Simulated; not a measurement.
# Hf5Pd4Te4, a composed functional: a self-consistent calculation at fixed positions

Program: an electronic-structure code (development build), plane waves with its own PAW datasets. The cell is a known structure type with other elements put in, then strained and with its atoms displaced. It was generated, and needn't be a real material.

## Input

Lengths are in Å, energies in eV and positions fractional. Keys for the starting density, mixing and convergence are left out.

```yaml
crystal:
  lattice:
    - [-0.022011, 0.022453, 4.160269]
    - [5.74366, -5.687532, 2.017141]
    - [6.092313, 6.014174, -2.079508]
  atoms:
    - { symbol: Hf, position: [0.044679, 0.978976, 0.001792] }
    - { symbol: Hf, position: [0.422993, 0.929829, 0.684419] }
    - { symbol: Hf, position: [0.325215, 0.299734, 0.933493] }
    - { symbol: Hf, position: [0.603095, 0.072696, 0.299319] }
    - { symbol: Hf, position: [0.72238, 0.686347, 0.076589] }
    - { symbol: Pd, position: [0.083159, 0.315148, 0.50931] }
    - { symbol: Pd, position: [0.419156, 0.493653, 0.285734] }
    - { symbol: Pd, position: [0.874665, 0.698441, 0.498525] }
    - { symbol: Pd, position: [0.630798, 0.494297, 0.720908] }
    - { symbol: Te, position: [0.280455, 0.813796, 0.295116] }
    - { symbol: Te, position: [0.107566, 0.675695, 0.820125] }
    - { symbol: Te, position: [0.766597, 0.177265, 0.68958] }
    - { symbol: Te, position: [0.954177, 0.308859, 0.185839] }
kpoints:
  mp_grid: { grid: [5, 3, 2], shift: [0.5, 0.5, 0.0] }
magnetization:
  spin_polarized: false
scf:
  occupations: { method: fermi_dirac }
  lower_state_search: "off"
hamiltonian:
  pseudopotentials: { kind: paw }
  xc:
    exchange: { pbe: { weight: 1.0, kappa: 0.486, mu: 0.1886 } }
    correlation: pbesol
basis:
  ecutwfc: 420
```

## Result

- Free energy: -134028.3425 eV per cell, -10309.8725 eV per atom (its zero depends on the PAW datasets)
- Energy extrapolated to zero smearing: -134028.2259 eV per cell
- Valence electrons: 266
- k-points at the start of the run: 16
- Spin: not polarised

Electrons near each atom are the smooth valence density's integral over a sphere (radii in Å: Hf 1.40, Pd 1.40, Te 1.40). The spheres may overlap, only waves up to 11 Å⁻¹ are summed, and the values aren't ionic charges.

| Atom | Electrons |
|---|---|
| Hf 1 | 23.98 |
| Hf 2 | 23.81 |
| Hf 3 | 23.80 |
| Hf 4 | 23.85 |
| Hf 5 | 23.86 |
| Pd 6 | 17.18 |
| Pd 7 | 17.32 |
| Pd 8 | 17.18 |
| Pd 9 | 17.33 |
| Te 10 | 14.34 |
| Te 11 | 14.27 |
| Te 12 | 14.29 |
| Te 13 | 14.28 |

Long-wave Fourier components of the smooth valence density, as its integral over the cell times exp(-iG·r), in electrons:

| h k l | d, Å | Re | Im |
|---|---|---|---|
| 0 0 1 | 8.560 | 13.0 | -2.27 |
| 0 1 0 | 8.098 | 5.47 | 1.13 |
| 0 1 1 | 5.911 | 5.35 | 1.36 |
| 0 1 -1 | 5.855 | 1.88 | 2.52 |
| 0 0 2 | 4.280 | -16.4 | -6.88 |
| 0 2 0 | 4.049 | -8.79 | 3.80 |
| 1 0 -1 | 3.938 | 2.23 | -11.5 |
| 1 0 0 | 3.934 | -8.11 | 1.67 |
| 1 1 0 | 3.911 | -12.8 | -5.10 |
| 1 1 -1 | 3.906 | 4.76 | 3.43 |
| 0 1 2 | 3.799 | 9.62 | -1.26 |
| 0 1 -2 | 3.769 | -12.5 | 6.66 |
| 0 2 1 | 3.674 | -12.9 | 1.92 |
| 0 2 -1 | 3.647 | 6.65 | -2.12 |

This state isn't known to be the ground state.
